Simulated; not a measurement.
# Tl2Sc6B2, r2SCAN: a self-consistent calculation at fixed positions

Program: an electronic-structure code (development build), plane waves with its own PAW datasets. The cell is strained, with displaced atoms. It was generated, and needn't be a real material.

## Input

Lengths are in Å, energies in eV and positions fractional. Keys for the starting density, mixing and convergence are left out.

```yaml
crystal:
  lattice:
    - [8.888495, -0.015947, -0.090848]
    - [-0.007974, 4.477092, -0.035314]
    - [-0.045424, -0.035314, 4.637777]
  atoms:
    - { symbol: Tl, position: [0.002212, 0.995402, 0.967964] }
    - { symbol: Tl, position: [0.501597, 0.978962, 0.99074] }
    - { symbol: Sc, position: [0.997544, 0.522648, 0.507213] }
    - { symbol: Sc, position: [0.514117, 0.508733, 0.491765] }
    - { symbol: Sc, position: [0.254882, 0.984361, 0.50225] }
    - { symbol: Sc, position: [0.749663, 0.013143, 0.498508] }
    - { symbol: Sc, position: [0.262513, 0.510455, 0.001838] }
    - { symbol: Sc, position: [0.73526, 0.482197, 0.989832] }
    - { symbol: B, position: [0.256125, 0.503898, 0.50092] }
    - { symbol: B, position: [0.740205, 0.494359, 0.505842] }
kpoints:
  mp_grid: { grid: [2, 4, 4], shift: [0.5, 0.5, 0.5] }
magnetization:
  spin_polarized: false
scf:
  occupations: { method: methfessel_paxton, width: 0.0205 }
  lower_state_search: "off"
hamiltonian:
  pseudopotentials: { kind: paw }
  xc: r2scan
basis:
  ecutwfc: 500
```

## Result

- Free energy: -36077.0472 eV per cell, -3607.7047 eV per atom (its zero depends on the PAW datasets)
- Energy extrapolated to zero smearing: -36077.0472 eV per cell
- Valence electrons: 98
- k-points at the start of the run: 16
- Spin: not polarised

Electrons near each atom are the smooth valence density's integral over a sphere (radii in Å: Tl 1.40, Sc 1.40, B 1.15). The spheres may overlap, only waves up to 11 Å⁻¹ are summed, and the values aren't ionic charges.

| Atom | Electrons |
|---|---|
| Tl 1 | 11.48 |
| Tl 2 | 11.55 |
| Sc 3 | 9.64 |
| Sc 4 | 9.89 |
| Sc 5 | 9.72 |
| Sc 6 | 9.74 |
| Sc 7 | 9.62 |
| Sc 8 | 9.65 |
| B 9 | 3.06 |
| B 10 | 3.24 |

Long-wave Fourier components of the smooth valence density, as its integral over the cell times exp(-iG·r), in electrons:

| h k l | d, Å | Re | Im |
|---|---|---|---|
| 1 0 0 | 8.887 | -2.34 | 1.00 |
| 0 0 1 | 4.637 | -2.17 | 3.09 |
| 0 1 0 | 4.477 | -1.92 | 2.90 |
| 2 0 0 | 4.444 | -1.79 | -1.57 |
| 1 0 -1 | 4.145 | -0.61 | -2.93 |
| 1 0 1 | 4.077 | -1.48 | 1.11 |
| 1 -1 0 | 4.004 | -1.47 | -0.58 |
| 1 1 0 | 3.992 | 4.32 | -1.04 |
| 0 1 -1 | 3.246 | 5.19 | -2.07 |
| 2 0 -1 | 3.241 | 5.34 | -1.26 |
| 0 1 1 | 3.196 | 4.85 | 1.08 |
| 2 0 1 | 3.176 | 5.29 | 1.59 |
| 2 -1 0 | 3.160 | 5.06 | -1.39 |
| 2 1 0 | 3.148 | 4.66 | 3.91 |

This state isn't known to be the ground state.
